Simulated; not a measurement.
# Bi2Na6, PBE: a self-consistent calculation at fixed positions

Program: an electronic-structure code (development build), plane waves with its own PAW datasets. The cell is strained, with displaced atoms. It was generated, and needn't be a real material.

## Input

Lengths are in Å, energies in eV and positions fractional. Keys for the starting density, mixing and convergence are left out.

```yaml
crystal:
  lattice:
    - [5.642928, -0.034414, -0.03076]
    - [-2.851268, 4.891876, 0.031358]
    - [-0.054514, 0.032696, 9.950332]
  atoms:
    - { symbol: Bi, position: [0.329302, 0.693374, 0.232374] }
    - { symbol: Bi, position: [0.641611, 0.324787, 0.732551] }
    - { symbol: Na, position: [0.992549, 0.009558, 0.242845] }
    - { symbol: Na, position: [0.99011, 0.002868, 0.744012] }
    - { symbol: Na, position: [0.296044, 0.632848, 0.604143] }
    - { symbol: Na, position: [0.696277, 0.311539, 0.109694] }
    - { symbol: Na, position: [0.339299, 0.679584, 0.911576] }
    - { symbol: Na, position: [0.692421, 0.328598, 0.40388] }
kpoints:
  mp_grid: { grid: [4, 4, 2], shift: [0.0, 0.0, 0.0] }
magnetization:
  spin_polarized: false
scf:
  occupations: { method: fermi_dirac }
  lower_state_search: "off"
hamiltonian:
  pseudopotentials: { kind: paw }
  xc: pbe
basis:
  ecutwfc: 420
```

## Result

- Free energy: -33714.2892 eV per cell, -4214.2862 eV per atom (its zero depends on the PAW datasets)
- Energy extrapolated to zero smearing: -33714.2758 eV per cell
- Valence electrons: 84
- k-points at the start of the run: 20
- Spin: not polarised

Electrons near each atom are the smooth valence density's integral over a sphere (radii in Å: Bi 1.40, Na 1.40). The spheres may overlap, only waves up to 11 Å⁻¹ are summed, and the values aren't ionic charges.

| Atom | Electrons |
|---|---|
| Bi 1 | 12.90 |
| Bi 2 | 12.88 |
| Na 3 | 8.25 |
| Na 4 | 8.24 |
| Na 5 | 8.21 |
| Na 6 | 8.23 |
| Na 7 | 8.21 |
| Na 8 | 8.22 |

Long-wave Fourier components of the smooth valence density, as its integral over the cell times exp(-iG·r), in electrons:

| h k l | d, Å | Re | Im |
|---|---|---|---|
| 0 0 1 | 9.950 | 0.12 | -0.57 |
| 0 0 2 | 4.975 | -28.8 | -7.37 |
| 1 -1 0 | 4.909 | -16.2 | 1.72 |
| 0 1 0 | 4.874 | -9.02 | -1.29 |
| 1 0 0 | 4.858 | -9.14 | 0.20 |
| 1 -1 -1 | 4.425 | -5.69 | -1.48 |
| 0 1 1 | 4.388 | 6.68 | 1.55 |
| 1 -1 1 | 4.380 | 3.84 | 7.75 |
| 1 0 -1 | 4.376 | 0.73 | -0.04 |
| 0 1 -1 | 4.366 | -2.26 | 5.68 |
| 1 0 1 | 4.355 | -3.07 | -3.97 |
| 1 -1 -2 | 3.517 | -10.4 | -0.47 |
| 0 1 2 | 3.493 | -12.3 | 2.66 |
| 1 0 -2 | 3.486 | -6.66 | -0.24 |

This state isn't known to be the ground state.
